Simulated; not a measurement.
# Dy2Si4Al2, r2SCAN: a self-consistent calculation at fixed positions

Program: an electronic-structure code (development build), plane waves with its own PAW datasets. The cell is a known structure type with other elements put in, then strained and with its atoms displaced. It was generated, and needn't be a real material.

## Input

Lengths are in Å, energies in eV and positions fractional. Keys for the starting density, mixing and convergence are left out.

```yaml
crystal:
  lattice:
    - [2.057983, 3.643034, -0.002915]
    - [-2.039032, 3.632092, 0.015912]
    - [-0.051317, 0.020454, 11.311891]
  atoms:
    - { symbol: Dy, position: [0.981791, 0.979114, 0.175405] }
    - { symbol: Dy, position: [0.017713, 0.986074, 0.809397] }
    - { symbol: Si, position: [0.319334, 0.302482, 0.006077] }
    - { symbol: Si, position: [0.656202, 0.636068, 0.002834] }
    - { symbol: Si, position: [0.332815, 0.330114, 0.355182] }
    - { symbol: Si, position: [0.667255, 0.657986, 0.648776] }
    - { symbol: Al, position: [0.331656, 0.331819, 0.577348] }
    - { symbol: Al, position: [0.653703, 0.650602, 0.418059] }
kpoints:
  mp_grid: { grid: [5, 5, 2], shift: [0.0, 0.5, 0.0] }
magnetization:
  spin_polarized: false
scf:
  occupations: { method: fermi_dirac }
  lower_state_search: standard
hamiltonian:
  pseudopotentials: { kind: paw }
  xc: r2scan
basis:
  ecutwfc: 500
```

## Result

- Free energy: -24867.6611 eV per cell, -3108.4576 eV per atom (its zero depends on the PAW datasets)
- Energy extrapolated to zero smearing: -24867.3461 eV per cell
- Valence electrons: 62
- k-points at the start of the run: 26
- Spin: not polarised

Electrons near each atom are the smooth valence density's integral over a sphere (radii in Å: Dy 1.40, Si 1.40, Al 1.40). The spheres may overlap, only waves up to 11 Å⁻¹ are summed, and the values aren't ionic charges.

| Atom | Electrons |
|---|---|
| Dy 1 | 17.83 |
| Dy 2 | 17.80 |
| Si 3 | 3.51 |
| Si 4 | 3.51 |
| Si 5 | 3.50 |
| Si 6 | 3.50 |
| Al 7 | 2.15 |
| Al 8 | 2.15 |

Long-wave Fourier components of the smooth valence density, as its integral over the cell times exp(-iG·r), in electrons:

| h k l | d, Å | Re | Im |
|---|---|---|---|
| 0 0 1 | 11.312 | 13.9 | 0.53 |
| 0 0 2 | 5.656 | -16.5 | -2.40 |
| 0 0 3 | 3.771 | -20.5 | -4.44 |
| 1 1 0 | 3.638 | 23.9 | 2.49 |
| 1 0 0 | 3.578 | 23.7 | -0.13 |
| 0 1 0 | 3.562 | 23.6 | 2.62 |
| 1 1 1 | 3.466 | 16.1 | 1.97 |
| 1 1 -1 | 3.459 | 6.27 | 0.05 |
| 1 0 -1 | 3.417 | 10.0 | -0.51 |
| 0 1 1 | 3.407 | 10.3 | 1.65 |
| 1 0 1 | 3.405 | 12.6 | 0.71 |
| 0 1 -1 | 3.388 | 12.4 | 0.47 |
| 1 1 2 | 3.064 | -16.3 | -3.13 |
| 1 1 -2 | 3.054 | -19.3 | -0.60 |

This state isn't known to be the ground state.
